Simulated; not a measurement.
# TmO, r2SCAN +U with spin-orbit coupling: a self-consistent calculation at fixed positions

Program: an electronic-structure code (development build), plane waves with its own PAW datasets. The cell is a known structure type with other elements put in, at an estimated volume, with no exact symmetry. It was generated, and needn't be a real material.

## Input

Lengths are in Å, energies in eV and positions fractional. Keys for the starting density, mixing and convergence are left out.

```yaml
crystal:
  lattice:
    - [0.0, 2.42985425, 2.42985425]
    - [2.42985425, 0.0, 2.42985425]
    - [2.42985425, 2.42985425, 0.0]
  atoms:
    - { symbol: Tm, position: [0.003031721, 0.986576908, 0.001768284] }
    - { symbol: O, position: [0.495218156, 0.519460864, 0.487729349] }
kpoints:
  mp_grid: { grid: [6, 6, 6], shift: [0.0, 0.0, 0.0] }
magnetization:
  noncollinear: true
  spin_orbit: true
scf:
  occupations: { method: fermi_dirac, width: 0.0794 }
hamiltonian:
  pseudopotentials: { kind: paw_fr }
  xc: r2scan
  hubbard:
    projectors: all-electron-ortho-atomic
    sites: [{ species: Tm, l: f, u_eff: 2.61 }]
basis:
  ecutwfc: 500
```

## Result

- Free energy: -13470.7264 eV per cell, -6735.3632 eV per atom (its zero depends on the PAW datasets)
- Energy extrapolated to zero smearing: -13470.6787 eV per cell
- Valence electrons: 29
- k-points at the start of the run: 112
- Spin: spinor wavefunctions, with every site's spin moment under 0.01 μB

Electrons near each atom are the smooth valence density's integral over a sphere (radii in Å: Tm 1.40, O 0.95). The spheres may overlap, only waves up to 11 Å⁻¹ are summed, and the values aren't ionic charges.

| Atom | Electrons |
|---|---|
| Tm 1 | 21.02 |
| O 2 | 5.71 |

Eigenvalues of the Hubbard occupation matrices (spin and orbital together):

- Tm 1 4f: 0.36 0.36 0.99 0.99 0.99 0.99 0.99 0.99 1.00 1.00 1.00 1.00 1.00 1.00

Long-wave Fourier components of the smooth valence density, as its integral over the cell times exp(-iG·r), in electrons:

| h k l | d, Å | Re | Im |
|---|---|---|---|
| 0 0 1 | 2.806 | 10.9 | -0.50 |
| 0 1 0 | 2.806 | 10.9 | 1.81 |
| 1 0 0 | 2.806 | 10.9 | -0.42 |
| 1 1 1 | 2.806 | 10.9 | 0.89 |
| 0 1 1 | 2.430 | 17.6 | 0.83 |
| 1 0 1 | 2.430 | 17.6 | 0.00 |
| 1 1 0 | 2.430 | 17.6 | 0.54 |
| 0 1 -1 | 1.718 | 12.1 | 0.47 |
| 1 0 -1 | 1.718 | 12.2 | -0.19 |
| 1 1 2 | 1.718 | 12.2 | 0.57 |
| 1 2 1 | 1.718 | 12.1 | 1.03 |
| 1 -1 0 | 1.718 | 12.1 | -0.65 |
| 2 1 1 | 1.718 | 12.2 | 0.38 |
| 1 1 -1 | 1.465 | 6.25 | 0.88 |

A later search on this cell and these settings reached a lower state, so the state above isn't the ground state. An open f shell has many self-consistent states, and a run often ends in a higher one.
